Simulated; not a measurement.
# Br2Yb2O2, r2SCAN: a self-consistent calculation at fixed positions

Program: an electronic-structure code (development build), plane waves with its own PAW datasets. The cell matches entry 1542172 of the Crystallography Open Database, at 0.981 times its volume per atom.

## Input

Lengths are in Å, energies in eV and positions fractional. Keys for the starting density, mixing and convergence are left out.

```yaml
crystal:
  lattice:
    - [3.75987554, 0.0, 0.0]
    - [0.0, 3.75987554, 0.0]
    - [0.0, 0.0, 8.25449993]
  atoms:
    - { symbol: Br, position: [0.0, 0.5, 0.67], spin: 0.0 }
    - { symbol: Br, position: [0.5, 0.0, 0.33], spin: 0.0 }
    - { symbol: Yb, position: [0.0, 0.5, 0.133], spin: 1.0 }
    - { symbol: Yb, position: [0.5, 0.0, 0.867], spin: 1.0 }
    - { symbol: O, position: [0.0, 0.0, 0.0], spin: 0.0 }
    - { symbol: O, position: [0.5, 0.5, 0.0], spin: 0.0 }
kpoints:
  mp_grid: { grid: [5, 5, 2], shift: [0.5, 0.5, 0.0] }
magnetization:
  spin_polarized: true
scf:
  occupations: { method: fermi_dirac }
hamiltonian:
  pseudopotentials: { kind: paw }
  xc: r2scan
basis:
  ecutwfc: 500
```

## Result

- Free energy: -34346.3049 eV per cell, -5724.3842 eV per atom (its zero depends on the PAW datasets)
- Energy extrapolated to zero smearing: -34346.2845 eV per cell
- Valence electrons: 74
- k-points at the start of the run: 12
- Spin: collinear
- Total spin moment of the cell: about 2.0 μB

Electrons near each atom are the smooth valence density's integral over a sphere (radii in Å: Br 1.40, Yb 1.40, O 0.95). The spheres may overlap, only waves up to 11 Å⁻¹ are summed, and the values aren't ionic charges. The spin moments are the program's own, from other spheres that don't overlap.

| Atom | Electrons | Spin moment, μB |
|---|---|---|
| Br 1 | 6.15 | 0.01 |
| Br 2 | 6.15 | 0.01 |
| Yb 3 | 22.11 | 0.91 |
| Yb 4 | 22.11 | 0.91 |
| O 5 | 5.84 | 0.07 |
| O 6 | 5.84 | 0.07 |

Long-wave Fourier components of the smooth valence density, as its integral over the cell times exp(-iG·r), in electrons:

| h k l | d, Å | Re | Im |
|---|---|---|---|
| 0 0 1 | 8.255 | 35.7 | 0.00 |
| 0 0 2 | 4.127 | 2.14 | 0.00 |
| 0 1 1 | 3.422 | 0.00 | 19.5 |
| 0 1 -1 | 3.422 | 0.00 | -19.5 |
| 1 0 1 | 3.422 | 0.00 | -19.5 |
| 1 0 -1 | 3.422 | 0.00 | 19.5 |
| 0 1 2 | 2.780 | 0.00 | 35.1 |
| 0 1 -2 | 2.780 | 0.00 | -35.1 |
| 1 0 2 | 2.780 | 0.00 | -35.1 |
| 1 0 -2 | 2.780 | 0.00 | 35.1 |
| 0 0 3 | 2.752 | -11.6 | 0.00 |
| 1 1 0 | 2.659 | -26.1 | 0.00 |
| 1 -1 0 | 2.659 | -26.1 | 0.00 |
| 1 1 1 | 2.531 | -9.60 | 0.00 |

This state isn't known to be the ground state.
